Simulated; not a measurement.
# Co6Mo2, PBE with spin-orbit coupling: a self-consistent calculation at fixed positions

Program: an electronic-structure code (development build), plane waves with its own PAW datasets. The cell is a known structure type with other elements put in, at an estimated volume. It was generated, and needn't be a real material.

## Input

Lengths are in Å, energies in eV and positions fractional. Keys for the starting density, mixing and convergence are left out.

```yaml
crystal:
  lattice:
    - [2.520249, 4.3652, 0.0]
    - [-2.520249, 4.3652, 0.0]
    - [0.0, 0.0, 4.056026]
  atoms:
    - { symbol: Co, position: [0.833, 0.833, 0.25] }
    - { symbol: Co, position: [0.167, 0.666, 0.75] }
    - { symbol: Co, position: [0.334, 0.833, 0.25] }
    - { symbol: Co, position: [0.167, 0.167, 0.75] }
    - { symbol: Co, position: [0.833, 0.334, 0.25] }
    - { symbol: Co, position: [0.666, 0.167, 0.75] }
    - { symbol: Mo, position: [0.3333, 0.3334, 0.25] }
    - { symbol: Mo, position: [0.6666, 0.6667, 0.75] }
kpoints:
  mp_grid: { grid: [4, 4, 5], shift: [0.0, 0.0, 0.5] }
magnetization:
  noncollinear: true
  spin_orbit: true
scf:
  occupations: { method: fermi_dirac }
hamiltonian:
  pseudopotentials: { kind: paw_fr }
  xc: pbe
basis:
  ecutwfc: 420
```

## Result

- Free energy: -40673.2120 eV per cell, -5084.1515 eV per atom (its zero depends on the PAW datasets)
- Energy extrapolated to zero smearing: -40673.0722 eV per cell
- Valence electrons: 130
- k-points at the start of the run: 21
- Spin: spinor wavefunctions, with every site's spin moment under 0.01 μB

Electrons near each atom are the smooth valence density's integral over a sphere (radii in Å: Co 1.39, Mo 1.40). The spheres may overlap, only waves up to 11 Å⁻¹ are summed, and the values aren't ionic charges.

| Atom | Electrons |
|---|---|
| Co 1 | 17.37 |
| Co 2 | 17.37 |
| Co 3 | 17.37 |
| Co 4 | 17.37 |
| Co 5 | 17.37 |
| Co 6 | 17.37 |
| Mo 7 | 13.20 |
| Mo 8 | 13.20 |

Long-wave Fourier components of the smooth valence density, as its integral over the cell times exp(-iG·r), in electrons:

| h k l | d, Å | Re | Im |
|---|---|---|---|
| 1 1 0 | 4.365 | 4.03 | 0.00 |
| 0 1 0 | 4.365 | 4.03 | 0.00 |
| 1 0 0 | 4.365 | 4.03 | 0.00 |
| 1 1 1 | 2.971 | -8.67 | 0.00 |
| 1 1 -1 | 2.971 | 8.67 | 0.00 |
| 0 1 1 | 2.971 | 8.67 | 0.00 |
| 0 1 -1 | 2.971 | -8.67 | 0.00 |
| 1 0 1 | 2.971 | 8.67 | 0.00 |
| 1 0 -1 | 2.971 | -8.67 | 0.00 |
| 1 2 0 | 2.520 | -10.3 | 0.00 |
| 2 1 0 | 2.520 | -10.3 | 0.00 |
| 1 -1 0 | 2.520 | -10.3 | 0.01 |
| 2 2 0 | 2.183 | -35.8 | 0.00 |
| 0 2 0 | 2.183 | -35.8 | 0.00 |

This state isn't known to be the ground state.
